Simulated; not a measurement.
# Cl4GaV, a composed functional: a self-consistent calculation at fixed positions

Program: an electronic-structure code (development build), plane waves with its own PAW datasets. The cell is a known structure type with other elements put in, at an estimated volume. It was generated, and needn't be a real material.

## Input

Lengths are in Å, energies in eV and positions fractional. Keys for the starting density, mixing and convergence are left out.

```yaml
crystal:
  lattice:
    - [0.0, 5.30233, 0.0]
    - [5.30233, 0.0, 0.0]
    - [2.651165, 2.651165, -4.97835]
  atoms:
    - { symbol: Cl, position: [0.63705, 0.62495, 0.24778], spin: 0.0 }
    - { symbol: Cl, position: [0.37505, 0.88483, 0.75222], spin: 0.0 }
    - { symbol: Cl, position: [0.11517, 0.12727, 0.24778], spin: 0.0 }
    - { symbol: Cl, position: [0.87273, 0.36295, 0.75222], spin: 0.0 }
    - { symbol: Ga, position: [0.75, 0.25, 0.5], spin: 0.0 }
    - { symbol: V, position: [0.5, 0.5, 0.0], spin: 2.0 }
kpoints:
  mp_grid: { grid: [2, 2, 2], shift: [0, 0, 0] }
magnetization:
  spin_polarized: true
scf:
  occupations: { method: fermi_dirac }
hamiltonian:
  pseudopotentials: { kind: paw }
  xc:
    exchange: pbe
    correlation: pbe
    exx: [{ coeff: 0.164, omega: 0.755 }, { coeff: 0.074 }]
basis:
  ecutwfc: 420
```

## Result

The hybrid ran on the mesh above. Its free energy and density were then corrected to a 4×4×4 mesh, by adding the change that a PBE run showed between the two meshes.

- Free energy: -11018.8474 eV per cell, -1836.4746 eV per atom (its zero depends on the PAW datasets)
- Valence electrons: 54
- Spin: collinear
- Total spin moment of the cell: about 3.7 μB

Electrons near each atom are the smooth valence density's integral over a sphere (radii in Å: Cl 1.28, Ga 1.40, V 1.40). The spheres may overlap, only waves up to 11 Å⁻¹ are summed, and the values aren't ionic charges. The spin moments are the program's own, from other spheres that don't overlap.

| Atom | Electrons | Spin moment, μB |
|---|---|---|
| Cl 1 | 6.33 | 0.02 |
| Cl 2 | 6.33 | 0.02 |
| Cl 3 | 6.34 | 0.02 |
| Cl 4 | 6.33 | 0.02 |
| Ga 5 | 12.38 | 0.05 |
| V 6 | 12.44 | 2.42 |

Long-wave Fourier components of the smooth valence density, as its integral over the cell times exp(-iG·r), in electrons:

| h k l | d, Å | Re | Im |
|---|---|---|---|
| 0 0 1 | 4.978 | 0.09 | 0.02 |
| 0 1 0 | 4.680 | -10.0 | -11.3 |
| 0 1 1 | 4.680 | -10.1 | 11.3 |
| 1 0 0 | 4.680 | -10.1 | 11.4 |
| 1 0 1 | 4.680 | -10.1 | -11.3 |
| 1 1 1 | 3.749 | -0.32 | -0.02 |
| 1 -1 0 | 3.749 | -0.31 | -0.04 |
| 1 1 0 | 2.995 | 17.4 | -14.0 |
| 1 1 2 | 2.995 | 17.5 | 14.0 |
| 1 -1 1 | 2.995 | 17.4 | -14.0 |
| 1 -1 -1 | 2.995 | 17.5 | 14.0 |
| 0 1 2 | 2.813 | -8.33 | -8.24 |
| 0 1 -1 | 2.813 | -8.19 | 8.26 |
| 1 0 2 | 2.813 | -8.25 | 8.22 |

This state isn't known to be the ground state.
